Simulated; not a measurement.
# Tl4Se4Ga4Y2, LDA: a self-consistent calculation at fixed positions

Program: an electronic-structure code (development build), plane waves with its own PAW datasets. The cell is a stack of two films. It was generated, and needn't be a real material.

## Input

Lengths are in Å, energies in eV and positions fractional. Keys for the starting density, mixing and convergence are left out.

```yaml
crystal:
  lattice:
    - [6.345859, -0.01601, 0.016323]
    - [-1.630265, 6.108373, 0.035084]
    - [0.024898, 0.061902, 9.697912]
  atoms:
    - { symbol: Tl, position: [0.488648, 0.561606, 0.151943] }
    - { symbol: Tl, position: [0.236449, 0.759733, 0.463951] }
    - { symbol: Tl, position: [0.97165, 0.052003, 0.147505] }
    - { symbol: Tl, position: [0.749255, 0.244087, 0.459797] }
    - { symbol: Se, position: [0.774159, 0.884724, 0.416455] }
    - { symbol: Se, position: [0.336748, 0.288744, 0.514168] }
    - { symbol: Se, position: [0.939738, 0.445401, 0.203345] }
    - { symbol: Se, position: [0.346371, 0.03247, 0.105009] }
    - { symbol: Ga, position: [0.420101, 0.787064, 0.781385] }
    - { symbol: Ga, position: [0.808849, 0.383711, 0.95315] }
    - { symbol: Ga, position: [0.750072, 0.094215, 0.775933] }
    - { symbol: Ga, position: [0.166086, 0.706004, 0.96399] }
    - { symbol: "Y", position: [0.877446, 0.637867, 0.690637] }
    - { symbol: "Y", position: [0.28649, 0.229194, 0.869623] }
kpoints:
  mp_grid: { grid: [3, 3, 2], shift: [0.0, 0.0, 0.0] }
magnetization:
  spin_polarized: false
scf:
  occupations: { method: fermi_dirac }
  lower_state_search: "off"
hamiltonian:
  pseudopotentials: { kind: paw }
  xc: lda
basis:
  ecutwfc: 420
```

## Result

- Free energy: -88439.6980 eV per cell, -6317.1213 eV per atom (its zero depends on the PAW datasets)
- Energy extrapolated to zero smearing: -88439.5646 eV per cell
- Valence electrons: 190
- k-points at the start of the run: 10
- Spin: not polarised

Electrons near each atom are the smooth valence density's integral over a sphere (radii in Å: Tl 1.40, Se 1.40, Ga 1.40, Y 1.40). The spheres may overlap, only waves up to 11 Å⁻¹ are summed, and the values aren't ionic charges.

| Atom | Electrons |
|---|---|
| Tl 1 | 11.22 |
| Tl 2 | 11.21 |
| Tl 3 | 11.46 |
| Tl 4 | 11.45 |
| Se 5 | 15.05 |
| Se 6 | 14.81 |
| Se 7 | 15.00 |
| Se 8 | 15.17 |
| Ga 9 | 12.02 |
| Ga 10 | 12.07 |
| Ga 11 | 11.96 |
| Ga 12 | 12.11 |
| Y 13 | 8.73 |
| Y 14 | 8.78 |

Long-wave Fourier components of the smooth valence density, as its integral over the cell times exp(-iG·r), in electrons:

| h k l | d, Å | Re | Im |
|---|---|---|---|
| 0 0 1 | 9.697 | 10.4 | -8.16 |
| 1 0 0 | 6.127 | 4.74 | 1.06 |
| 0 1 0 | 6.104 | 5.16 | -5.36 |
| 1 0 1 | 5.199 | 7.16 | -25.2 |
| 0 1 1 | 5.196 | -10.4 | 1.97 |
| 1 0 -1 | 5.160 | 5.46 | -0.58 |
| 0 1 -1 | 5.136 | -0.86 | -3.99 |
| 1 -1 0 | 5.028 | -24.0 | -1.21 |
| 0 0 2 | 4.849 | 16.0 | 0.37 |
| 1 -1 -1 | 4.471 | -16.0 | -0.35 |
| 1 -1 1 | 4.457 | -20.7 | -20.3 |
| 1 1 0 | 3.852 | 5.88 | -3.18 |
| 0 1 2 | 3.821 | -6.31 | -3.79 |
| 1 0 2 | 3.817 | -15.9 | -19.5 |

This state isn't known to be the ground state.
